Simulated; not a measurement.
# Tl2Ti2P2S10, a composed functional +U: a self-consistent calculation at fixed positions

Program: an electronic-structure code (development build), plane waves with its own PAW datasets. The cell is strained, with displaced atoms. It was generated, and needn't be a real material.

## Input

Lengths are in Å, energies in eV and positions fractional. Keys for the starting density, mixing and convergence are left out.

```yaml
crystal:
  lattice:
    - [6.29923, -0.013599, 0.042534]
    - [-0.254679, 7.049254, 0.008135]
    - [-1.146223, -2.552279, 8.548177]
  atoms:
    - { symbol: Tl, position: [0.299589, 0.336724, 0.573124] }
    - { symbol: Tl, position: [0.745824, 0.697341, 0.441631] }
    - { symbol: Ti, position: [0.490949, 0.285939, 0.988167] }
    - { symbol: Ti, position: [0.528521, 0.732707, 0.98186] }
    - { symbol: P, position: [0.711594, 0.096596, 0.252131] }
    - { symbol: P, position: [0.264266, 0.877156, 0.736107] }
    - { symbol: S, position: [0.380005, 0.051162, 0.179279] }
    - { symbol: S, position: [0.579969, 0.94298, 0.818896] }
    - { symbol: S, position: [0.316402, 0.527635, 0.120136] }
    - { symbol: S, position: [0.675941, 0.463582, 0.872699] }
    - { symbol: S, position: [0.86891, 0.311152, 0.179685] }
    - { symbol: S, position: [0.166579, 0.663482, 0.810531] }
    - { symbol: S, position: [0.203575, 0.212244, 0.84133] }
    - { symbol: S, position: [0.854881, 0.841775, 0.175425] }
    - { symbol: S, position: [0.799347, 0.199576, 0.510259] }
    - { symbol: S, position: [0.223449, 0.854083, 0.4977] }
kpoints:
  mp_grid: { grid: [3, 3, 2], shift: [0.5, 0.5, 0.5] }
magnetization:
  spin_polarized: false
scf:
  occupations: { method: fermi_dirac }
  lower_state_search: "off"
hamiltonian:
  pseudopotentials: { kind: paw }
  xc: { exchange: r2scan, correlation: pbe }
  hubbard:
    projectors: all-electron-ortho-atomic
    sites: [{ species: Ti, l: d, u_eff: 5.05 }]
basis:
  ecutwfc: 500
```

## Result

- Free energy: -38500.6789 eV per cell, -2406.2924 eV per atom (its zero depends on the PAW datasets)
- Energy extrapolated to zero smearing: -38500.6780 eV per cell
- Valence electrons: 120
- k-points at the start of the run: 9
- Spin: not polarised

Electrons near each atom are the smooth valence density's integral over a sphere (radii in Å: Tl 1.40, Ti 1.40, P 1.39, S 1.32). The spheres may overlap, only waves up to 11 Å⁻¹ are summed, and the values aren't ionic charges.

| Atom | Electrons |
|---|---|
| Tl 1 | 11.17 |
| Tl 2 | 11.14 |
| Ti 3 | 11.37 |
| Ti 4 | 10.90 |
| P 5 | 5.34 |
| P 6 | 5.51 |
| S 7 | 5.41 |
| S 8 | 5.64 |
| S 9 | 5.40 |
| S 10 | 5.58 |
| S 11 | 5.42 |
| S 12 | 5.62 |
| S 13 | 5.56 |
| S 14 | 5.52 |
| S 15 | 5.26 |
| S 16 | 5.35 |

Eigenvalues of the Hubbard occupation matrices (for one spin):

- Ti 3 3d: 0.13 0.15 0.17 0.35 0.43
- Ti 4 3d: 0.10 0.12 0.17 0.35 0.43

Long-wave Fourier components of the smooth valence density, as its integral over the cell times exp(-iG·r), in electrons:

| h k l | d, Å | Re | Im |
|---|---|---|---|
| 0 0 1 | 8.559 | 10.9 | 3.28 |
| 0 1 0 | 6.757 | -3.21 | -0.42 |
| 0 1 -1 | 6.237 | -3.94 | 2.32 |
| 1 0 0 | 6.236 | -24.8 | -1.03 |
| 1 0 -1 | 5.403 | -37.6 | 4.83 |
| 1 -1 0 | 4.765 | 10.4 | -0.29 |
| 1 0 1 | 4.742 | -3.05 | -5.91 |
| 0 1 1 | 4.693 | -1.10 | -5.13 |
| 1 1 -1 | 4.478 | 3.77 | -1.09 |
| 1 1 0 | 4.420 | -7.18 | 2.95 |
| 1 -1 1 | 4.345 | -2.83 | 1.76 |
| 0 0 2 | 4.280 | 18.3 | 1.31 |
| 0 1 -2 | 4.196 | -0.34 | 0.53 |
| 1 -1 -1 | 4.002 | -5.83 | 1.68 |

This state isn't known to be the ground state.
